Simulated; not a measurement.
# Pr2Ni2In8, LDA: a self-consistent calculation at fixed positions

Program: an electronic-structure code (development build), plane waves with its own PAW datasets. The cell is a known structure type with other elements put in, then strained and with its atoms displaced. It was generated, and needn't be a real material.

## Input

Lengths are in Å, energies in eV and positions fractional. Keys for the starting density, mixing and convergence are left out.

```yaml
crystal:
  lattice:
    - [4.708743, -0.007564, -0.006229]
    - [2.368764, -8.781221, 0.064844]
    - [0.010055, 0.057657, -7.46907]
  atoms:
    - { symbol: Pr, position: [0.385164, 0.229057, 0.747301] }
    - { symbol: Pr, position: [0.591717, 0.777972, 0.252051] }
    - { symbol: Ni, position: [0.710771, 0.544904, 0.752206] }
    - { symbol: Ni, position: [0.286422, 0.433582, 0.230652] }
    - { symbol: In, position: [0.194045, 0.614809, 0.956718] }
    - { symbol: In, position: [0.811299, 0.377662, 0.453278] }
    - { symbol: In, position: [0.800148, 0.386269, 0.049695] }
    - { symbol: In, position: [0.187768, 0.619645, 0.544985] }
    - { symbol: In, position: [0.592466, 0.83577, 0.767817] }
    - { symbol: In, position: [0.414817, 0.167738, 0.246642] }
    - { symbol: In, position: [0.992973, 0.00889, 0.995604] }
    - { symbol: In, position: [0.000924, 0.998921, 0.500134] }
kpoints:
  mp_grid: { grid: [4, 2, 3], shift: [0.5, 0.5, 0.5] }
magnetization:
  spin_polarized: false
scf:
  occupations: { method: cold, width: 0.0459 }
  lower_state_search: "off"
hamiltonian:
  pseudopotentials: { kind: paw }
  xc: lda
basis:
  ecutwfc: 420
```

## Result

- Free energy: -68709.0214 eV per cell, -5725.7518 eV per atom (its zero depends on the PAW datasets)
- Energy extrapolated to zero smearing: -68709.0119 eV per cell
- Valence electrons: 166
- k-points at the start of the run: 12
- Spin: not polarised

Electrons near each atom are the smooth valence density's integral over a sphere (radii in Å: Pr 1.40, Ni 1.38, In 1.40). The spheres may overlap, only waves up to 11 Å⁻¹ are summed, and the values aren't ionic charges.

| Atom | Electrons |
|---|---|
| Pr 1 | 10.32 |
| Pr 2 | 10.32 |
| Ni 3 | 17.50 |
| Ni 4 | 17.62 |
| In 5 | 11.49 |
| In 6 | 11.47 |
| In 7 | 11.53 |
| In 8 | 11.43 |
| In 9 | 11.45 |
| In 10 | 11.52 |
| In 11 | 11.38 |
| In 12 | 11.38 |

Long-wave Fourier components of the smooth valence density, as the integral over the cell of the density times exp(-iG·r), in electrons:

| h k l | d, Å | Re | Im |
|---|---|---|---|
| 0 1 0 | 8.777 | -28.4 | -3.10 |
| 0 0 1 | 7.468 | 3.51 | -0.19 |
| 0 1 -1 | 5.732 | 16.9 | 0.15 |
| 0 1 1 | 5.645 | -20.9 | -0.77 |
| 1 1 0 | 4.552 | 1.24 | -0.21 |
| 1 0 0 | 4.544 | -3.98 | -0.17 |
| 0 2 0 | 4.388 | 21.5 | 3.22 |
| 1 0 1 | 3.893 | -22.5 | 0.23 |
| 1 1 -1 | 3.889 | -19.5 | -0.26 |
| 1 1 1 | 3.884 | 17.3 | 2.71 |
| 1 0 -1 | 3.871 | 18.1 | -1.49 |
| 0 2 -1 | 3.809 | -15.8 | -2.38 |
| 0 2 1 | 3.758 | 20.6 | 3.84 |
| 0 0 2 | 3.734 | -13.8 | -1.61 |

This state isn't known to be the ground state. Spin polarisation was switched off, and a magnetic state may lie much lower.
